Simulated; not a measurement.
# Cu6C2Se8, PBE: a self-consistent calculation at fixed positions

Program: an electronic-structure code (development build), plane waves with its own PAW datasets. The cell is a known structure type with other elements put in, then strained and with its atoms displaced. It was generated, and needn't be a real material.

## Input

Lengths are in Å, energies in eV and positions fractional. Keys for the starting density, mixing and convergence are left out.

```yaml
crystal:
  lattice:
    - [7.383167, -0.042627, -0.012273]
    - [-0.036889, 6.509435, -0.005359]
    - [-0.010175, -0.005134, 6.088771]
  atoms:
    - { symbol: Cu, position: [0.004384, 0.173656, 0.489234] }
    - { symbol: Cu, position: [0.506809, 0.829904, 0.99496] }
    - { symbol: Cu, position: [0.272569, 0.323948, 0.975177] }
    - { symbol: Cu, position: [0.250146, 0.686566, 0.501854] }
    - { symbol: Cu, position: [0.752044, 0.330371, 0.98897] }
    - { symbol: Cu, position: [0.73035, 0.682744, 0.504728] }
    - { symbol: C, position: [0.993257, 0.841129, 0.036196] }
    - { symbol: C, position: [0.483672, 0.170813, 0.494012] }
    - { symbol: Se, position: [0.00503, 0.824154, 0.385753] }
    - { symbol: Se, position: [0.507891, 0.168635, 0.834066] }
    - { symbol: Se, position: [0.00498, 0.145212, 0.848389] }
    - { symbol: Se, position: [0.497189, 0.835286, 0.373311] }
    - { symbol: Se, position: [0.254681, 0.338398, 0.409571] }
    - { symbol: Se, position: [0.246035, 0.670365, 0.868143] }
    - { symbol: Se, position: [0.763166, 0.318052, 0.391832] }
    - { symbol: Se, position: [0.75602, 0.676926, 0.866295] }
kpoints:
  mp_grid: { grid: [3, 3, 3], shift: [0.0, 0.0, 0.0] }
magnetization:
  spin_polarized: false
scf:
  occupations: { method: fermi_dirac }
  lower_state_search: "off"
hamiltonian:
  pseudopotentials: { kind: paw }
  xc: pbe
basis:
  ecutwfc: 420
```

## Result

- Free energy: -83999.0367 eV per cell, -5249.9398 eV per atom (its zero depends on the PAW datasets)
- Energy extrapolated to zero smearing: -83998.9328 eV per cell
- Valence electrons: 250
- k-points at the start of the run: 14
- Spin: not polarised

Electrons near each atom are the smooth valence density's integral over a sphere (radii in Å: Cu 1.40, C 1.06, Se 1.40). The spheres may overlap, only waves up to 11 Å⁻¹ are summed, and the values aren't ionic charges.

| Atom | Electrons |
|---|---|
| Cu 1 | 19.43 |
| Cu 2 | 18.97 |
| Cu 3 | 18.75 |
| Cu 4 | 19.32 |
| Cu 5 | 18.75 |
| Cu 6 | 19.09 |
| C 7 | 3.29 |
| C 8 | 3.40 |
| Se 9 | 15.32 |
| Se 10 | 15.34 |
| Se 11 | 15.15 |
| Se 12 | 15.35 |
| Se 13 | 15.23 |
| Se 14 | 15.17 |
| Se 15 | 15.21 |
| Se 16 | 15.25 |

Long-wave Fourier components of the smooth valence density, as its integral over the cell times exp(-iG·r), in electrons:

| h k l | d, Å | Re | Im |
|---|---|---|---|
| 1 0 0 | 7.383 | -2.81 | -0.40 |
| 0 1 0 | 6.509 | -7.60 | 2.36 |
| 0 0 1 | 6.089 | -9.49 | 12.1 |
| 1 -1 0 | 4.910 | 1.84 | 23.8 |
| 1 1 0 | 4.855 | 1.95 | -22.0 |
| 1 0 -1 | 4.705 | -28.7 | 5.79 |
| 1 0 1 | 4.690 | -25.7 | 1.03 |
| 0 1 -1 | 4.450 | -6.01 | -18.4 |
| 0 1 1 | 4.443 | 4.11 | -20.6 |
| 1 -1 -1 | 3.824 | -12.1 | -8.12 |
| 1 -1 1 | 3.821 | -8.06 | 0.05 |
| 1 1 -1 | 3.802 | -7.77 | 5.22 |
| 1 1 1 | 3.790 | -14.7 | 0.36 |
| 2 0 0 | 3.691 | -25.3 | 0.27 |

This state isn't known to be the ground state.
